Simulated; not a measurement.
# Mg4Au4Tm4, a composed functional: a self-consistent calculation at fixed positions

Program: an electronic-structure code (development build), plane waves with its own PAW datasets. The cell is a known structure type with other elements put in, at an estimated volume. It was generated, and needn't be a real material.

## Input

Lengths are in Å, energies in eV and positions fractional. Keys for the starting density, mixing and convergence are left out.

```yaml
crystal:
  lattice:
    - [7.387082, 0.0, 0.0]
    - [0.0, 4.314268, 0.0]
    - [0.0, 0.0, 8.488702]
  atoms:
    - { symbol: Mg, position: [0.1368, 0.25, 0.0623] }
    - { symbol: Mg, position: [0.3632, 0.75, 0.5623] }
    - { symbol: Mg, position: [0.6368, 0.25, 0.4377] }
    - { symbol: Mg, position: [0.8632, 0.75, 0.9377] }
    - { symbol: Au, position: [0.2748, 0.25, 0.37819] }
    - { symbol: Au, position: [0.2252, 0.75, 0.87819] }
    - { symbol: Au, position: [0.7748, 0.25, 0.12181] }
    - { symbol: Au, position: [0.7252, 0.75, 0.62181] }
    - { symbol: Tm, position: [0.0298, 0.25, 0.67711] }
    - { symbol: Tm, position: [0.4702, 0.75, 0.17711] }
    - { symbol: Tm, position: [0.5298, 0.25, 0.82289] }
    - { symbol: Tm, position: [0.9702, 0.75, 0.32289] }
kpoints:
  mp_grid: { grid: [3, 4, 2], shift: [0.5, 0.0, 0.0] }
magnetization:
  spin_polarized: false
scf:
  occupations: { method: fermi_dirac }
  lower_state_search: "off"
hamiltonian:
  pseudopotentials: { kind: paw }
  xc: { exchange: pbe, correlation: pbe }
basis:
  ecutwfc: 420
```

## Result

- Free energy: -111946.4289 eV per cell, -9328.8691 eV per atom (its zero depends on the PAW datasets)
- Energy extrapolated to zero smearing: -111945.6330 eV per cell
- Valence electrons: 208
- k-points at the start of the run: 12
- Spin: not polarised

Electrons near each atom are the smooth valence density's integral over a sphere (radii in Å: Mg 1.40, Au 1.40, Tm 1.40). The spheres may overlap, only waves up to 11 Å⁻¹ are summed, and the values aren't ionic charges.

| Atom | Electrons |
|---|---|
| Mg 1 | 9.09 |
| Mg 2 | 9.09 |
| Mg 3 | 9.09 |
| Mg 4 | 9.09 |
| Au 5 | 17.96 |
| Au 6 | 17.96 |
| Au 7 | 17.96 |
| Au 8 | 17.96 |
| Tm 9 | 20.84 |
| Tm 10 | 20.84 |
| Tm 11 | 20.84 |
| Tm 12 | 20.84 |

Long-wave Fourier components of the smooth valence density, as the integral over the cell of the density times exp(-iG·r), in electrons:

| h k l | d, Å | Re | Im |
|---|---|---|---|
| 1 0 1 | 5.572 | -6.35 | 0.00 |
| 1 0 -1 | 5.572 | -6.35 | 0.00 |
| 0 0 2 | 4.244 | -19.7 | 0.00 |
| 0 1 1 | 3.846 | 12.9 | 0.00 |
| 0 1 -1 | 3.846 | -12.9 | 0.00 |
| 2 0 0 | 3.693 | 8.41 | 0.00 |
| 1 0 2 | 3.680 | 27.1 | 0.00 |
| 1 0 -2 | 3.680 | -27.1 | 0.00 |
| 1 1 1 | 3.411 | 21.5 | 0.00 |
| 1 1 -1 | 3.411 | 21.5 | 0.00 |
| 1 -1 1 | 3.411 | -21.5 | 0.00 |
| 1 -1 -1 | 3.411 | -21.5 | 0.00 |
| 2 0 1 | 3.387 | 21.8 | 0.00 |
| 2 0 -1 | 3.387 | -21.8 | 0.00 |

This state isn't known to be the ground state. Spin polarisation was switched off, and a magnetic state may lie much lower.
